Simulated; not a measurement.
# CsP3Zn4, LDA with spin-orbit coupling: a self-consistent calculation at fixed positions

Program: an electronic-structure code (development build), plane waves with its own PAW datasets. The cell matches entry 4326067 of the Crystallography Open Database, at 0.993 times its volume per atom.

## Input

Lengths are in Å, energies in eV and positions fractional. Keys for the starting density, mixing and convergence are left out.

```yaml
crystal:
  lattice:
    - [4.075109, 0.0, 0.0]
    - [0.0, 4.075109, 0.0]
    - [0.0, 0.0, 10.306824]
  atoms:
    - { symbol: Cs, position: [0.0, 0.0, 0.5] }
    - { symbol: P, position: [0.5, 0.5, 0.27771] }
    - { symbol: P, position: [0.5, 0.5, 0.72229] }
    - { symbol: P, position: [0.0, 0.0, 0.0] }
    - { symbol: Zn, position: [0.0, 0.5, 0.15339] }
    - { symbol: Zn, position: [0.5, 0.0, 0.15339] }
    - { symbol: Zn, position: [0.0, 0.5, 0.84661] }
    - { symbol: Zn, position: [0.5, 0.0, 0.84661] }
kpoints:
  mp_grid: { grid: [5, 5, 2], shift: [0.5, 0.5, 0.5] }
magnetization:
  noncollinear: true
  spin_orbit: true
scf:
  occupations: { method: methfessel_paxton, width: 0.1731 }
hamiltonian:
  pseudopotentials: { kind: paw_fr }
  xc: lda
total_charge: -1
basis:
  ecutwfc: 420
```

## Result

- Free energy: -20665.8795 eV per cell, -2583.2349 eV per atom (its zero depends on the PAW datasets)
- Energy extrapolated to zero smearing: -20665.8846 eV per cell
- Valence electrons: 73
- k-points at the start of the run: 6
- Spin: spinor wavefunctions, with every site's spin moment under 0.01 μB

Electrons near each atom are the smooth valence density's integral over a sphere (radii in Å: Cs 1.40, P 1.39, Zn 1.40). The spheres may overlap, only waves up to 11 Å⁻¹ are summed, and the values aren't ionic charges.

| Atom | Electrons |
|---|---|
| Cs 1 | 6.74 |
| P 2 | 4.58 |
| P 3 | 4.58 |
| P 4 | 4.70 |
| Zn 5 | 11.44 |
| Zn 6 | 11.44 |
| Zn 7 | 11.44 |
| Zn 8 | 11.44 |

Long-wave Fourier components of the smooth valence density, as its integral over the cell times exp(-iG·r), in electrons:

| h k l | d, Å | Re | Im |
|---|---|---|---|
| 0 0 1 | 10.307 | 21.3 | 0.00 |
| 0 0 2 | 5.153 | -11.9 | 0.00 |
| 0 1 0 | 4.075 | 1.71 | 0.00 |
| 1 0 0 | 4.075 | 1.71 | 0.00 |
| 0 1 1 | 3.790 | -0.67 | 0.00 |
| 0 1 -1 | 3.790 | -0.67 | 0.00 |
| 1 0 1 | 3.790 | -0.67 | 0.00 |
| 1 0 -1 | 3.790 | -0.67 | 0.00 |
| 0 0 3 | 3.436 | -34.0 | 0.00 |
| 0 1 2 | 3.196 | 9.25 | 0.00 |
| 0 1 -2 | 3.196 | 9.25 | 0.00 |
| 1 0 2 | 3.196 | 9.25 | 0.00 |
| 1 0 -2 | 3.196 | 9.25 | 0.00 |
| 1 1 0 | 2.881 | -25.3 | 0.00 |

This state isn't known to be the ground state.
